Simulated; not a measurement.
# EuGeSe4Li2, PBE: a self-consistent calculation at fixed positions

Program: an electronic-structure code (development build), plane waves with its own PAW datasets. The cell is a known structure type with other elements put in, then strained and with its atoms displaced. It was generated, and needn't be a real material.

## Input

Lengths are in Å, energies in eV and positions fractional. Keys for the starting density, mixing and convergence are left out.

```yaml
crystal:
  lattice:
    - [-3.401584, 3.37792, 3.859771]
    - [3.377203, -3.354012, 3.818706]
    - [3.422732, 3.37516, -3.839439]
  atoms:
    - { symbol: Eu, position: [0.987692, 0.972182, 0.975264] }
    - { symbol: Ge, position: [0.490627, 0.494622, 0.007026] }
    - { symbol: Se, position: [0.452337, 0.454871, 0.605719] }
    - { symbol: Se, position: [0.571544, 0.153357, 0.01662] }
    - { symbol: Se, position: [0.862781, 0.860325, 0.394194] }
    - { symbol: Se, position: [0.123966, 0.53313, 0.974828] }
    - { symbol: Li, position: [0.748949, 0.268479, 0.501362] }
    - { symbol: Li, position: [0.230851, 0.716105, 0.47892] }
kpoints:
  mp_grid: { grid: [4, 4, 4], shift: [0.0, 0.5, 0.5] }
magnetization:
  spin_polarized: false
scf:
  occupations: { method: fermi_dirac }
  lower_state_search: "off"
hamiltonian:
  pseudopotentials: { kind: paw }
  xc: pbe
basis:
  ecutwfc: 420
```

## Result

- Free energy: -35348.4429 eV per cell, -4418.5554 eV per atom (its zero depends on the PAW datasets)
- Energy extrapolated to zero smearing: -35347.9716 eV per cell
- Valence electrons: 101
- k-points at the start of the run: 32
- Spin: not polarised

Electrons near each atom are the smooth valence density's integral over a sphere (radii in Å: Eu 1.40, Ge 1.40, Se 1.40, Li 1.40). The spheres may overlap, only waves up to 11 Å⁻¹ are summed, and the values aren't ionic charges.

| Atom | Electrons |
|---|---|
| Eu 1 | 14.72 |
| Ge 2 | 13.45 |
| Se 3 | 15.18 |
| Se 4 | 15.17 |
| Se 5 | 15.17 |
| Se 6 | 15.21 |
| Li 7 | 2.91 |
| Li 8 | 2.76 |

Long-wave Fourier components of the smooth valence density, as its integral over the cell times exp(-iG·r), in electrons:

| h k l | d, Å | Re | Im |
|---|---|---|---|
| 1 0 -1 | 5.106 | -8.94 | -0.08 |
| 1 0 0 | 5.086 | -5.10 | 3.10 |
| 0 1 0 | 5.075 | -9.58 | 0.16 |
| 0 1 -1 | 5.055 | -7.35 | 2.14 |
| 0 0 1 | 4.807 | 25.5 | 1.94 |
| 1 -1 0 | 4.777 | 23.9 | -0.39 |
| 1 1 -1 | 3.839 | -0.28 | 2.98 |
| 1 -1 -1 | 3.400 | -12.3 | -1.18 |
| 1 -1 1 | 3.376 | -15.6 | 0.76 |
| 2 0 -1 | 3.005 | 20.4 | -36.8 |
| 1 1 -2 | 3.000 | 22.4 | 36.5 |
| 1 1 0 | 3.000 | 22.1 | 40.4 |
| 0 2 -1 | 2.980 | 20.3 | -33.3 |
| 1 0 -2 | 2.833 | 4.06 | -25.6 |

This state isn't known to be the ground state.
